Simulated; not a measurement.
# LiHgCl3, PBE: a self-consistent calculation at fixed positions

Program: an electronic-structure code (development build), plane waves with its own PAW datasets. The cell is a known structure type with other elements put in, then strained and with its atoms displaced. It was generated, and needn't be a real material.

## Input

Lengths are in Å, energies in eV and positions fractional. Keys for the starting density, mixing and convergence are left out.

```yaml
crystal:
  lattice:
    - [5.28018, 0.097187, -0.076875]
    - [0.097187, 4.825576, -0.11743]
    - [-0.076875, -0.11743, 5.136437]
  atoms:
    - { symbol: Li, position: [0.999032, 0.003948, 0.995237] }
    - { symbol: Hg, position: [0.500116, 0.493207, 0.502176] }
    - { symbol: Cl, position: [0.001636, 0.500592, 0.497092] }
    - { symbol: Cl, position: [0.504047, 0.002053, 0.503514] }
    - { symbol: Cl, position: [0.503185, 0.493153, 0.99767] }
kpoints:
  mp_grid: { grid: [4, 4, 4], shift: [0.5, 0.0, 0.0] }
magnetization:
  spin_polarized: false
scf:
  occupations: { method: fermi_dirac }
  lower_state_search: "off"
hamiltonian:
  pseudopotentials: { kind: paw }
  xc: pbe
basis:
  ecutwfc: 420
```

## Result

- Free energy: -17260.1001 eV per cell, -3452.0200 eV per atom (its zero depends on the PAW datasets)
- Energy extrapolated to zero smearing: -17260.0950 eV per cell
- Valence electrons: 44
- k-points at the start of the run: 32
- Spin: not polarised

Electrons near each atom are the smooth valence density's integral over a sphere (radii in Å: Li 1.40, Hg 1.40, Cl 1.28). The spheres may overlap, only waves up to 11 Å⁻¹ are summed, and the values aren't ionic charges.

| Atom | Electrons |
|---|---|
| Li 1 | 2.04 |
| Hg 2 | 18.64 |
| Cl 3 | 6.22 |
| Cl 4 | 6.32 |
| Cl 5 | 6.23 |

Long-wave Fourier components of the smooth valence density, as its integral over the cell times exp(-iG·r), in electrons:

| h k l | d, Å | Re | Im |
|---|---|---|---|
| 1 0 0 | 5.276 | -20.3 | 0.23 |
| 0 0 1 | 5.130 | -20.1 | 0.39 |
| 0 1 0 | 4.819 | -19.7 | -1.03 |
| 1 0 -1 | 3.731 | 11.7 | 0.42 |
| 1 0 1 | 3.627 | 11.5 | -0.35 |
| 1 1 0 | 3.627 | 11.6 | 0.90 |
| 0 1 -1 | 3.597 | 11.5 | 0.43 |
| 1 -1 0 | 3.493 | 11.4 | -0.73 |
| 0 1 1 | 3.434 | 11.3 | 0.37 |
| 1 1 -1 | 3.040 | -0.10 | -0.93 |
| 1 -1 1 | 2.908 | -0.38 | 0.56 |
| 1 1 1 | 2.889 | -0.44 | -0.39 |
| 1 -1 -1 | 2.868 | -0.48 | 0.06 |
| 2 0 0 | 2.638 | 21.3 | -0.31 |

This state isn't known to be the ground state.
